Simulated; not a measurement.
# Ta2EuTe4, PBE +U: a self-consistent calculation at fixed positions

Program: an electronic-structure code (development build), plane waves with its own PAW datasets. The cell is a known structure type with other elements put in, at an estimated volume. It was generated, and needn't be a real material.

## Input

Lengths are in Å, energies in eV and positions fractional. Keys for the starting density, mixing and convergence are left out.

```yaml
crystal:
  lattice:
    - [0.0, 6.23154747, 0.0]
    - [6.23154747, 0.0, 0.0]
    - [3.11577323, 3.11577323, -6.22951207]
  atoms:
    - { symbol: Ta, position: [0.5, 0.5, 0.0] }
    - { symbol: Ta, position: [0.75, 0.25, 0.5] }
    - { symbol: Eu, position: [0.0, 0.0, 0.0] }
    - { symbol: Te, position: [0.375, 0.375, 0.75] }
    - { symbol: Te, position: [0.625, 0.125, 0.25] }
    - { symbol: Te, position: [0.875, 0.875, 0.75] }
    - { symbol: Te, position: [0.125, 0.625, 0.25] }
kpoints:
  mp_grid: { grid: [3, 3, 3], shift: [0.0, 0.0, 0.0] }
magnetization:
  spin_polarized: true
scf:
  occupations: { method: gaussian, width: 0.211 }
hamiltonian:
  pseudopotentials: { kind: paw }
  xc: pbe
  hubbard:
    projectors: all-electron-ortho-atomic
    sites: [{ species: Eu, l: f, u_eff: 3.51 }]
basis:
  ecutwfc: 420
```

## Result

- Free energy: -56548.4678 eV per cell, -8078.3525 eV per atom (its zero depends on the PAW datasets)
- Energy extrapolated to zero smearing: -56548.4021 eV per cell
- Valence electrons: 107
- k-points at the start of the run: 14 (the crystal's symmetry wasn't imposed)
- Spin: collinear
- Total spin moment of the cell: about 10.5 μB

Electrons near each atom are the smooth valence density's integral over a sphere (radii in Å: Ta 1.40, Eu 1.40, Te 1.40). The spheres may overlap, only waves up to 11 Å⁻¹ are summed, and the values aren't ionic charges. The spin moments are the program's own, from other spheres that don't overlap.

| Atom | Electrons | Spin moment, μB |
|---|---|---|
| Ta 1 | 11.10 | 0.99 |
| Ta 2 | 11.11 | 0.99 |
| Eu 3 | 15.25 | 6.75 |
| Te 4 | 14.34 | -0.03 |
| Te 5 | 14.34 | -0.03 |
| Te 6 | 14.34 | -0.03 |
| Te 7 | 14.34 | -0.03 |

Eigenvalues of the Hubbard occupation matrices (spin up; spin down):

- Eu 3 4f: 0.96 0.98 0.98 0.98 0.98 0.99 0.99; 0.00 0.00 0.00 0.00 0.00 0.00 0.00

Long-wave Fourier components of the smooth valence density, as its integral over the cell times exp(-iG·r), in electrons:

| h k l | d, Å | Re | Im |
|---|---|---|---|
| 0 0 1 | 6.229 | 14.5 | 0.00 |
| 0 1 0 | 5.573 | 3.64 | -10.3 |
| 1 0 0 | 5.573 | 3.64 | 10.3 |
| 0 1 1 | 5.573 | 3.64 | 10.3 |
| 1 0 1 | 5.573 | 3.64 | -10.3 |
| 1 -1 0 | 4.406 | 12.6 | 0.00 |
| 1 1 1 | 4.406 | 12.6 | 0.00 |
| 1 1 0 | 3.597 | 26.9 | 43.4 |
| 1 -1 1 | 3.597 | 26.9 | 43.4 |
| 1 -1 -1 | 3.597 | 26.9 | -43.4 |
| 1 1 2 | 3.597 | 26.9 | -43.4 |
| 0 1 -1 | 3.456 | 3.44 | 7.50 |
| 1 0 -1 | 3.456 | 3.44 | -7.50 |
| 0 1 2 | 3.456 | 3.44 | -7.50 |

This state isn't known to be the ground state.
